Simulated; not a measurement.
# Cr10B4Si2, PBE +U: a self-consistent calculation at fixed positions

Program: an electronic-structure code (development build), plane waves with its own PAW datasets. The cell is a known structure type with other elements put in, then strained and with its atoms displaced. It was generated, and needn't be a real material.

## Input

Lengths are in Å, energies in eV and positions fractional. Keys for the starting density, mixing and convergence are left out.

```yaml
crystal:
  lattice:
    - [0.012574, 5.827788, 0.129227]
    - [5.681088, 0.012574, 0.069969]
    - [2.782514, 2.801393, -5.208931]
  atoms:
    - { symbol: Cr, position: [0.798147, 0.280013, 0.728808], spin: 3.0 }
    - { symbol: Cr, position: [0.298278, 0.50961, 0.708612], spin: 3.0 }
    - { symbol: Cr, position: [0.50037, 0.973279, 0.719939], spin: 3.0 }
    - { symbol: Cr, position: [0.931192, 0.759928, 0.724318], spin: 3.0 }
    - { symbol: Cr, position: [0.692684, 0.533481, 0.284292], spin: 3.0 }
    - { symbol: Cr, position: [0.192359, 0.678533, 0.306371], spin: 3.0 }
    - { symbol: Cr, position: [0.027846, 0.158777, 0.2795], spin: 3.0 }
    - { symbol: Cr, position: [0.535463, 0.001205, 0.251438], spin: 3.0 }
    - { symbol: Cr, position: [0.023274, 0.035248, 0.983972], spin: 3.0 }
    - { symbol: Cr, position: [0.501069, 0.505892, 0.982289], spin: 3.0 }
    - { symbol: B, position: [0.860877, 0.404229, 0.985406] }
    - { symbol: B, position: [0.378002, 0.129599, 0.998244] }
    - { symbol: B, position: [0.154435, 0.627448, 0.991538] }
    - { symbol: B, position: [0.635431, 0.858605, 0.007221] }
    - { symbol: Si, position: [0.257584, 0.260254, 0.510725] }
    - { symbol: Si, position: [0.756682, 0.765276, 0.479724] }
kpoints:
  mp_grid: { grid: [4, 4, 4], shift: [0.0, 0.0, 0.0] }
magnetization:
  spin_polarized: true
scf:
  occupations: { method: tetrahedron }
hamiltonian:
  pseudopotentials: { kind: paw }
  xc: pbe
  hubbard:
    sites: [{ species: Cr, l: d, u_eff: 1.97 }]
    projectors: all-electron-ortho-atomic
basis:
  ecutwfc: 420
```

## Result

- Free energy: -35653.5174 eV per cell, -2228.3448 eV per atom (its zero depends on the PAW datasets)
- Valence electrons: 160
- k-points at the start of the run: 36
- Spin: collinear
- Total spin moment of the cell: about 0.1 μB

Electrons near each atom are the smooth valence density's integral over a sphere (radii in Å: Cr 1.40, B 1.15, Si 1.40). The spheres may overlap, only waves up to 11 Å⁻¹ are summed, and the values aren't ionic charges. The spin moments are the program's own, from other spheres that don't overlap.

| Atom | Electrons | Spin moment, μB |
|---|---|---|
| Cr 1 | 13.80 | -2.09 |
| Cr 2 | 13.87 | 2.21 |
| Cr 3 | 13.82 | 2.41 |
| Cr 4 | 14.11 | 0.18 |
| Cr 5 | 13.77 | -1.85 |
| Cr 6 | 13.74 | 2.51 |
| Cr 7 | 13.78 | 2.35 |
| Cr 8 | 13.96 | -1.83 |
| Cr 9 | 13.94 | -2.12 |
| Cr 10 | 14.14 | -1.75 |
| B 11 | 3.17 | 0.07 |
| B 12 | 3.13 | -0.01 |
| B 13 | 2.94 | -0.06 |
| B 14 | 3.24 | 0.09 |
| Si 15 | 3.90 | 0.03 |
| Si 16 | 4.38 | 0.01 |

Long-wave Fourier components of the smooth valence density, as its integral over the cell times exp(-iG·r), in electrons:

| h k l | d, Å | Re | Im |
|---|---|---|---|
| 0 0 1 | 5.303 | 10.1 | 3.05 |
| 1 0 0 | 5.203 | -1.54 | 4.07 |
| 0 1 0 | 5.059 | -0.78 | 4.40 |
| 1 0 1 | 5.011 | -5.73 | 0.22 |
| 0 1 1 | 4.957 | 3.82 | -9.04 |
| 1 1 1 | 4.073 | -5.13 | -7.88 |
| 1 -1 0 | 4.059 | 0.42 | 7.35 |
| 1 1 0 | 3.309 | 14.8 | -0.92 |
| 1 -1 -1 | 3.245 | 18.6 | 2.93 |
| 1 -1 1 | 3.202 | 15.5 | -4.20 |
| 1 1 2 | 3.157 | 22.8 | 6.24 |
| 1 0 -1 | 3.084 | 1.24 | 1.15 |
| 0 1 -1 | 3.035 | 2.38 | -0.97 |
| 0 1 2 | 2.969 | -4.43 | -7.78 |

This state isn't known to be the ground state.
